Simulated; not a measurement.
# Ni2F4, PBE: a self-consistent calculation at fixed positions

Program: an electronic-structure code (development build), plane waves with its own PAW datasets. The cell is strained, with displaced atoms. It was generated, and needn't be a real material.

## Input

Lengths are in Å, energies in eV and positions fractional. Keys for the starting density, mixing and convergence are left out.

```yaml
crystal:
  lattice:
    - [4.776589, -7.0e-05, 0.035909]
    - [-7.0e-05, 4.768007, 0.014243]
    - [0.023815, 0.009446, 3.15137]
  atoms:
    - { symbol: Ni, position: [0.980133, 0.967759, 0.993373] }
    - { symbol: Ni, position: [0.510972, 0.48167, 0.498699] }
    - { symbol: F, position: [0.309307, 0.308172, 0.049488] }
    - { symbol: F, position: [0.217753, 0.788599, 0.495086] }
    - { symbol: F, position: [0.732076, 0.728093, 0.995958] }
    - { symbol: F, position: [0.801536, 0.20224, 0.480801] }
kpoints:
  mp_grid: { grid: [4, 4, 6], shift: [0.0, 0.5, 0.5] }
magnetization:
  spin_polarized: false
scf:
  occupations: { method: fermi_dirac }
  lower_state_search: "off"
hamiltonian:
  pseudopotentials: { kind: paw }
  xc: pbe
basis:
  ecutwfc: 420
```

## Result

- Free energy: -14909.6168 eV per cell, -2484.9361 eV per atom (its zero depends on the PAW datasets)
- Energy extrapolated to zero smearing: -14909.5031 eV per cell
- Valence electrons: 64
- k-points at the start of the run: 48
- Spin: not polarised

Electrons near each atom are the smooth valence density's integral over a sphere (radii in Å: Ni 1.38, F 0.96). The spheres may overlap, only waves up to 11 Å⁻¹ are summed, and the values aren't ionic charges.

| Atom | Electrons |
|---|---|
| Ni 1 | 18.10 |
| Ni 2 | 17.53 |
| F 3 | 6.67 |
| F 4 | 6.67 |
| F 5 | 6.80 |
| F 6 | 6.69 |

Long-wave Fourier components of the smooth valence density, as its integral over the cell times exp(-iG·r), in electrons:

| h k l | d, Å | Re | Im |
|---|---|---|---|
| 1 0 0 | 4.776 | 0.18 | 3.18 |
| 0 1 0 | 4.768 | 0.04 | 1.79 |
| 1 -1 0 | 3.374 | 29.5 | -2.98 |
| 1 1 0 | 3.374 | 29.1 | 7.32 |
| 0 0 1 | 3.151 | -0.26 | -1.97 |
| 1 0 1 | 2.649 | 19.1 | 2.40 |
| 0 1 1 | 2.636 | 17.7 | 5.34 |
| 0 1 -1 | 2.622 | 21.8 | 3.45 |
| 1 0 -1 | 2.612 | 21.3 | 0.48 |
| 2 0 0 | 2.388 | 7.40 | 4.45 |
| 0 2 0 | 2.384 | 6.63 | 8.85 |
| 1 1 1 | 2.320 | -16.6 | 5.96 |
| 1 -1 1 | 2.311 | 17.1 | 0.09 |
| 1 -1 -1 | 2.296 | 16.5 | 0.73 |

This state isn't known to be the ground state.
